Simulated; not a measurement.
# SmB6, PBE: a self-consistent calculation at fixed positions

Program: an electronic-structure code (development build), plane waves with its own PAW datasets. The cell is a known structure type with other elements put in, at an estimated volume. It was generated, and needn't be a real material.

## Input

Lengths are in Å, energies in eV and positions fractional. Keys for the starting density, mixing and convergence are left out.

```yaml
crystal:
  lattice:
    - [4.110555, 0.0, 0.0]
    - [0.0, 4.110555, 0.0]
    - [0.0, 0.0, 4.110555]
  atoms:
    - { symbol: Sm, position: [0.5, 0.5, 0.5] }
    - { symbol: B, position: [0.293, 0.0, 0.0] }
    - { symbol: B, position: [0.0, 0.293, 0.0] }
    - { symbol: B, position: [0.707, 0.0, 0.0] }
    - { symbol: B, position: [0.0, 0.707, 0.0] }
    - { symbol: B, position: [0.0, 0.0, 0.293] }
    - { symbol: B, position: [0.0, 0.0, 0.707] }
kpoints:
  mp_grid: { grid: [5, 5, 5], shift: [0.5, 0.5, 0.5] }
magnetization:
  spin_polarized: false
scf:
  occupations: { method: fermi_dirac, width: 0.096 }
  lower_state_search: "off"
hamiltonian:
  pseudopotentials: { kind: paw }
  xc: pbe
basis:
  ecutwfc: 420
```

## Result

- Free energy: -9178.8769 eV per cell, -1311.2681 eV per atom (its zero depends on the PAW datasets)
- Energy extrapolated to zero smearing: -9178.5045 eV per cell
- Valence electrons: 34
- k-points at the start of the run: 10
- Spin: not polarised

Electrons near each atom are the smooth valence density's integral over a sphere (radii in Å: Sm 1.40, B 1.15). The spheres may overlap, only waves up to 11 Å⁻¹ are summed, and the values aren't ionic charges.

| Atom | Electrons |
|---|---|
| Sm 1 | 13.64 |
| B 2 | 3.72 |
| B 3 | 3.72 |
| B 4 | 3.72 |
| B 5 | 3.72 |
| B 6 | 3.72 |
| B 7 | 3.72 |

Long-wave Fourier components of the smooth valence density, as its integral over the cell times exp(-iG·r), in electrons:

| h k l | d, Å | Re | Im |
|---|---|---|---|
| 0 0 1 | 4.111 | -4.03 | 0.00 |
| 0 1 0 | 4.111 | -4.03 | 0.00 |
| 1 0 0 | 4.111 | -4.03 | 0.00 |
| 0 1 1 | 2.907 | 9.66 | 0.00 |
| 0 1 -1 | 2.907 | 9.66 | 0.00 |
| 1 0 1 | 2.907 | 9.66 | 0.00 |
| 1 0 -1 | 2.907 | 9.66 | 0.00 |
| 1 1 0 | 2.907 | 9.66 | 0.00 |
| 1 -1 0 | 2.907 | 9.66 | 0.00 |
| 1 1 1 | 2.373 | -8.18 | 0.00 |
| 1 1 -1 | 2.373 | -8.18 | 0.00 |
| 1 -1 1 | 2.373 | -8.18 | 0.00 |
| 1 -1 -1 | 2.373 | -8.18 | 0.00 |
| 0 0 2 | 2.055 | 6.77 | 0.00 |

This state isn't known to be the ground state.
